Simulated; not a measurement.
# Fe2Se2, PBE +U: a self-consistent calculation at fixed positions

Program: an electronic-structure code (development build), plane waves with its own PAW datasets. The cell is a known structure type with other elements put in, at an estimated volume. It was generated, and needn't be a real material.

## Input

Lengths are in Å, energies in eV and positions fractional. Keys for the starting density, mixing and convergence are left out.

```yaml
crystal:
  lattice:
    - [2.67881526, 2.67881526, 0.0]
    - [-2.67881526, 2.67881526, 0.0]
    - [0.0, 0.0, 5.35763053]
  atoms:
    - { symbol: Fe, position: [0.0, 0.0, 0.0], spin: 4.0 }
    - { symbol: Fe, position: [0.5, 0.5, 0.5], spin: -4.0 }
    - { symbol: Se, position: [0.0, 0.0, 0.5] }
    - { symbol: Se, position: [0.5, 0.5, 0.0] }
kpoints:
  mp_grid: { grid: [5, 5, 4], shift: [0.5, 0.5, 0.5] }
magnetization:
  spin_polarized: true
scf:
  occupations: { method: gaussian, width: 0.06 }
hamiltonian:
  pseudopotentials: { kind: paw }
  xc: pbe
  hubbard:
    sites: [{ species: Fe, l: d, u_eff: 4.52 }]
    projectors: all-electron-ortho-atomic
basis:
  ecutwfc: 420
```

## Result

- Free energy: -19896.2703 eV per cell, -4974.0676 eV per atom (its zero depends on the PAW datasets)
- Energy extrapolated to zero smearing: -19896.2703 eV per cell
- Valence electrons: 64
- k-points at the start of the run: 50 (the crystal's symmetry wasn't imposed)
- Spin: collinear
- Total spin moment of the cell: about 0.0 μB

Electrons near each atom are the smooth valence density's integral over a sphere (radii in Å: Fe 1.40, Se 1.40). The spheres may overlap, only waves up to 11 Å⁻¹ are summed, and the values aren't ionic charges. The spin moments are the program's own, from other spheres that don't overlap.

| Atom | Electrons | Spin moment, μB |
|---|---|---|
| Fe 1 | 14.99 | 3.62 |
| Fe 2 | 14.99 | -3.62 |
| Se 3 | 15.19 | -0.03 |
| Se 4 | 15.19 | 0.03 |

Long-wave Fourier components of the smooth valence density, as the integral over the cell of the density times exp(-iG·r), in electrons:

| h k l | d, Å | Re | Im |
|---|---|---|---|
| 0 1 1 | 3.093 | 0.64 | 0.00 |
| 0 1 -1 | 3.093 | 0.64 | 0.00 |
| 1 0 1 | 3.093 | 0.72 | 0.00 |
| 1 0 -1 | 3.093 | 0.56 | 0.00 |
| 0 0 2 | 2.679 | 41.3 | 0.00 |
| 1 1 0 | 2.679 | 41.2 | 0.00 |
| 1 -1 0 | 2.679 | 41.2 | 0.00 |
| 1 1 1 | 2.396 | -0.18 | 0.00 |
| 1 1 -1 | 2.396 | 0.03 | 0.00 |
| 1 -1 1 | 2.396 | 0.18 | 0.00 |
| 1 -1 -1 | 2.396 | -0.03 | 0.00 |
| 0 1 2 | 2.187 | -0.15 | 0.00 |
| 0 1 -2 | 2.187 | 0.15 | 0.00 |
| 1 1 2 | 1.894 | 30.9 | 0.00 |

This state isn't known to be the ground state.
